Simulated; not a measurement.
# Ni5Dy, r2SCAN: a self-consistent calculation at fixed positions

Program: an electronic-structure code (development build), plane waves with its own PAW datasets. The cell is strained, with displaced atoms. It was generated, and needn't be a real material.

## Input

Lengths are in Å, energies in eV and positions fractional. Keys for the starting density, mixing and convergence are left out.

```yaml
crystal:
  lattice:
    - [5.119479, 0.030835, -0.112367]
    - [-2.533036, 4.057328, 0.085457]
    - [-0.091597, 0.027554, 3.890041]
  atoms:
    - { symbol: Ni, position: [0.500466, 0.00842, 0.493651] }
    - { symbol: Ni, position: [0.504173, 0.501005, 0.489285] }
    - { symbol: Ni, position: [0.993308, 0.502374, 0.504923] }
    - { symbol: Dy, position: [0.004691, 0.003473, 0.999758] }
    - { symbol: Ni, position: [0.336411, 0.673867, 0.001939] }
    - { symbol: Ni, position: [0.676847, 0.335311, 0.997238] }
kpoints:
  mp_grid: { grid: [4, 5, 5], shift: [0.5, 0.0, 0.5] }
magnetization:
  spin_polarized: false
scf:
  occupations: { method: fermi_dirac }
  lower_state_search: standard
hamiltonian:
  pseudopotentials: { kind: paw }
  xc: r2scan
basis:
  ecutwfc: 500
```

## Result

- Free energy: -39841.1463 eV per cell, -6640.1911 eV per atom (its zero depends on the PAW datasets)
- Energy extrapolated to zero smearing: -39840.9167 eV per cell
- Valence electrons: 110
- k-points at the start of the run: 50
- Spin: not polarised

Electrons near each atom are the smooth valence density's integral over a sphere (radii in Å: Ni 1.38, Dy 1.40). The spheres may overlap, only waves up to 11 Å⁻¹ are summed, and the values aren't ionic charges.

| Atom | Electrons |
|---|---|
| Ni 1 | 17.99 |
| Ni 2 | 17.90 |
| Ni 3 | 17.90 |
| Dy 4 | 17.92 |
| Ni 5 | 17.92 |
| Ni 6 | 17.97 |

Long-wave Fourier components of the smooth valence density, as its integral over the cell times exp(-iG·r), in electrons:

| h k l | d, Å | Re | Im |
|---|---|---|---|
| 1 0 0 | 4.357 | -15.1 | 1.28 |
| 1 -1 0 | 4.306 | -16.7 | -1.89 |
| 0 1 0 | 4.072 | -15.2 | -0.38 |
| 0 0 1 | 3.887 | -0.25 | -1.06 |
| 1 -1 -1 | 2.954 | 11.2 | 2.62 |
| 1 0 -1 | 2.946 | 13.3 | -2.66 |
| 1 0 1 | 2.857 | 12.3 | 1.06 |
| 0 1 1 | 2.833 | 12.8 | 0.46 |
| 1 -1 1 | 2.821 | 11.4 | 0.97 |
| 0 1 -1 | 2.791 | 12.0 | 0.60 |
| 2 -1 0 | 2.558 | 23.5 | -1.84 |
| 1 1 0 | 2.411 | 22.4 | -2.28 |
| 1 -2 0 | 2.385 | 22.3 | 0.32 |
| 2 -1 -1 | 2.183 | 42.9 | -1.54 |

This state isn't known to be the ground state.
